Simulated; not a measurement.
# Cu2P2Li4, PBE: a self-consistent calculation at fixed positions

Program: an electronic-structure code (development build), plane waves with its own PAW datasets. The cell is a slab in vacuum. It was generated, and needn't be a real material.

## Input

Lengths are in Å, energies in eV and positions fractional. Keys for the starting density, mixing and convergence are left out.

```yaml
crystal:
  lattice:
    - [3.927353, 0.0, 0.0]
    - [2.097076, 8.562091, 0.0]
    - [0.0, 0.0, 18.05547259]
  atoms:
    - { symbol: Cu, position: [0.888965, 0.202008, 0.46365678] }
    - { symbol: Cu, position: [0.702981, 0.616741, 0.54168175] }
    - { symbol: P, position: [0.980541, 0.121932, 0.5735156] }
    - { symbol: P, position: [0.639165, 0.734631, 0.4264844] }
    - { symbol: Li, position: [0.243202, 0.546176, 0.4550326] }
    - { symbol: Li, position: [0.493212, 0.01335, 0.47470615] }
    - { symbol: Li, position: [0.124443, 0.821863, 0.52113022] }
    - { symbol: Li, position: [0.346955, 0.302485, 0.54546699] }
kpoints:
  mp_grid: { grid: [5, 2, 1], shift: [0.5, 0.0, 0.0] }
magnetization:
  spin_polarized: false
scf:
  occupations: { method: fermi_dirac }
hamiltonian:
  pseudopotentials: { kind: paw }
  xc: pbe
basis:
  ecutwfc: 420
efield:
  axis: 3
  dipole_correction: true
  amplitude: -0.261
```

## Result

- Free energy: -15578.5760 eV per cell, -1947.3220 eV per atom (its zero depends on the PAW datasets)
- Energy extrapolated to zero smearing: -15578.5000 eV per cell
- Valence electrons: 60
- k-points at the start of the run: 6
- Spin: not polarised

Electrons near each atom are the smooth valence density's integral over a sphere (radii in Å: Cu 1.40, P 1.39, Li 1.40). The spheres may overlap, only waves up to 11 Å⁻¹ are summed, and the values aren't ionic charges.

| Atom | Electrons |
|---|---|
| Cu 1 | 18.49 |
| Cu 2 | 18.30 |
| P 3 | 4.44 |
| P 4 | 4.26 |
| Li 5 | 2.69 |
| Li 6 | 2.76 |
| Li 7 | 2.69 |
| Li 8 | 2.73 |

Long-wave Fourier components of the smooth valence density, as the integral over the cell of the density times exp(-iG·r), in electrons:

| h k l | d, Å | Re | Im |
|---|---|---|---|
| 0 0 1 | 18.055 | -56.7 | 0.61 |
| 0 0 2 | 9.028 | 47.7 | -1.05 |
| 0 1 0 | 8.562 | -4.84 | -3.36 |
| 0 1 1 | 7.736 | 1.69 | 0.58 |
| 0 1 -1 | 7.736 | 7.80 | 6.27 |
| 0 1 2 | 6.212 | 2.34 | 2.28 |
| 0 1 -2 | 6.212 | -11.1 | -9.36 |
| 0 0 3 | 6.019 | -35.6 | 1.21 |
| 0 1 3 | 4.924 | -7.49 | -5.25 |
| 0 1 -3 | 4.924 | 14.6 | 12.4 |
| 0 0 4 | 4.514 | 22.8 | -1.08 |
| 0 2 0 | 4.281 | -13.9 | -28.0 |
| 0 2 1 | 4.166 | 15.4 | 29.9 |
| 0 2 -1 | 4.166 | 11.0 | 23.3 |

This state isn't known to be the ground state.
